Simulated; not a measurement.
# In4Se4, PBE: a self-consistent calculation at fixed positions

Program: an electronic-structure code (development build), plane waves with its own PAW datasets. The cell is a known structure type with other elements put in, then strained and with its atoms displaced. It was generated, and needn't be a real material.

## Input

Lengths are in Å, energies in eV and positions fractional. Keys for the starting density, mixing and convergence are left out.

```yaml
crystal:
  lattice:
    - [4.708204, -0.040236, 0.037228]
    - [-0.096395, 11.44693, -0.191414]
    - [0.03302, -0.070868, 4.210807]
  atoms:
    - { symbol: In, position: [0.098704, 0.116284, 0.248225] }
    - { symbol: In, position: [0.90782, 0.856485, 0.765174] }
    - { symbol: In, position: [0.654055, 0.371725, 0.810623] }
    - { symbol: In, position: [0.384107, 0.625781, 0.225163] }
    - { symbol: Se, position: [0.504027, 0.83992, 0.268028] }
    - { symbol: Se, position: [0.492203, 0.15079, 0.764333] }
    - { symbol: Se, position: [0.955296, 0.65556, 0.763786] }
    - { symbol: Se, position: [0.031025, 0.347658, 0.240769] }
kpoints:
  mp_grid: { grid: [4, 2, 4], shift: [0.5, 0.5, 0.5] }
magnetization:
  spin_polarized: false
scf:
  occupations: { method: fermi_dirac }
  lower_state_search: "off"
hamiltonian:
  pseudopotentials: { kind: paw }
  xc: pbe
basis:
  ecutwfc: 420
```

## Result

- Free energy: -44268.8216 eV per cell, -5533.6027 eV per atom (its zero depends on the PAW datasets)
- Energy extrapolated to zero smearing: -44268.7429 eV per cell
- Valence electrons: 116
- k-points at the start of the run: 16
- Spin: not polarised

Electrons near each atom are the smooth valence density's integral over a sphere (radii in Å: In 1.40, Se 1.40). The spheres may overlap, only waves up to 11 Å⁻¹ are summed, and the values aren't ionic charges.

| Atom | Electrons |
|---|---|
| In 1 | 11.30 |
| In 2 | 11.45 |
| In 3 | 11.34 |
| In 4 | 11.34 |
| Se 5 | 14.99 |
| Se 6 | 14.93 |
| Se 7 | 15.10 |
| Se 8 | 14.97 |

Long-wave Fourier components of the smooth valence density, as its integral over the cell times exp(-iG·r), in electrons:

| h k l | d, Å | Re | Im |
|---|---|---|---|
| 0 1 0 | 11.441 | -0.62 | 1.99 |
| 0 2 0 | 5.720 | -22.5 | -0.68 |
| 1 0 0 | 4.707 | 2.63 | 2.06 |
| 1 -1 0 | 4.379 | -5.88 | -2.07 |
| 1 1 0 | 4.328 | -12.9 | -3.22 |
| 0 0 1 | 4.209 | 7.61 | -0.65 |
| 0 1 -1 | 3.993 | -3.28 | -2.84 |
| 0 1 1 | 3.908 | -4.48 | -2.45 |
| 0 3 0 | 3.814 | -0.26 | -6.05 |
| 1 -2 0 | 3.665 | 18.2 | -4.85 |
| 1 2 0 | 3.606 | -17.9 | 0.20 |
| 0 2 -1 | 3.445 | -12.0 | 2.25 |
| 0 2 1 | 3.337 | 10.7 | -2.27 |
| 1 0 1 | 3.162 | -24.4 | 3.56 |

This state isn't known to be the ground state.
